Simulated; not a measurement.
# P, PBE: a self-consistent calculation at fixed positions

Program: an electronic-structure code (development build), plane waves with its own PAW datasets. The system is an isolated atom, molecule or cluster in a periodic box.

## Input

Lengths are in Å, energies in eV and positions fractional. Keys for the starting density, mixing and convergence are left out.

```yaml
crystal:
  lattice:
    - [8.263555, 0.0, 0.0]
    - [0.0, 8.263555, 0.0]
    - [0.0, 0.0, 8.263555]
  atoms:
    - { symbol: P, position: [0.5, 0.5, 0.5], spin: 3.0 }
kpoints:
  mp_grid: { grid: [1, 1, 1], shift: [0.0, 0.0, 0.0] }
magnetization:
  spin_polarized: true
scf:
  occupations: { method: fermi_dirac }
hamiltonian:
  pseudopotentials: { kind: paw }
  xc: pbe
basis:
  ecutwfc: 420
```

## Result

- Free energy: -752.1918 eV per cell, -752.1918 eV per atom (its zero depends on the PAW datasets)
- Energy extrapolated to zero smearing: -752.1918 eV per cell
- Valence electrons: 5
- k-points at the start of the run: 1
- Spin: collinear
- Total spin moment of the cell: about 3.0 μB

Electrons near each atom are the smooth valence density's integral over a sphere (radii in Å: P 1.39). The spheres may overlap, only waves up to 11 Å⁻¹ are summed, and the values aren't ionic charges. The spin moments are the program's own, from other spheres that don't overlap.

| Atom | Electrons | Spin moment, μB |
|---|---|---|
| P 1 | 3.73 | 3.00 |

Long-wave Fourier components of the smooth valence density, as its integral over the cell times exp(-iG·r), in electrons:

| h k l | d, Å | Re | Im |
|---|---|---|---|
| 0 0 1 | 8.264 | -4.31 | 0.00 |
| 0 1 0 | 8.264 | -4.31 | 0.00 |
| 1 0 0 | 8.264 | -4.31 | 0.00 |
| 0 1 1 | 5.843 | 3.72 | 0.00 |
| 0 1 -1 | 5.843 | 3.72 | 0.00 |
| 1 0 1 | 5.843 | 3.72 | 0.00 |
| 1 0 -1 | 5.843 | 3.72 | 0.00 |
| 1 1 0 | 5.843 | 3.72 | 0.00 |
| 1 -1 0 | 5.843 | 3.72 | 0.00 |
| 1 1 1 | 4.771 | -3.22 | 0.00 |
| 1 1 -1 | 4.771 | -3.22 | 0.00 |
| 1 -1 1 | 4.771 | -3.22 | 0.00 |
| 1 -1 -1 | 4.771 | -3.22 | 0.00 |
| 0 0 2 | 4.132 | 2.79 | 0.00 |

This state isn't known to be the ground state.
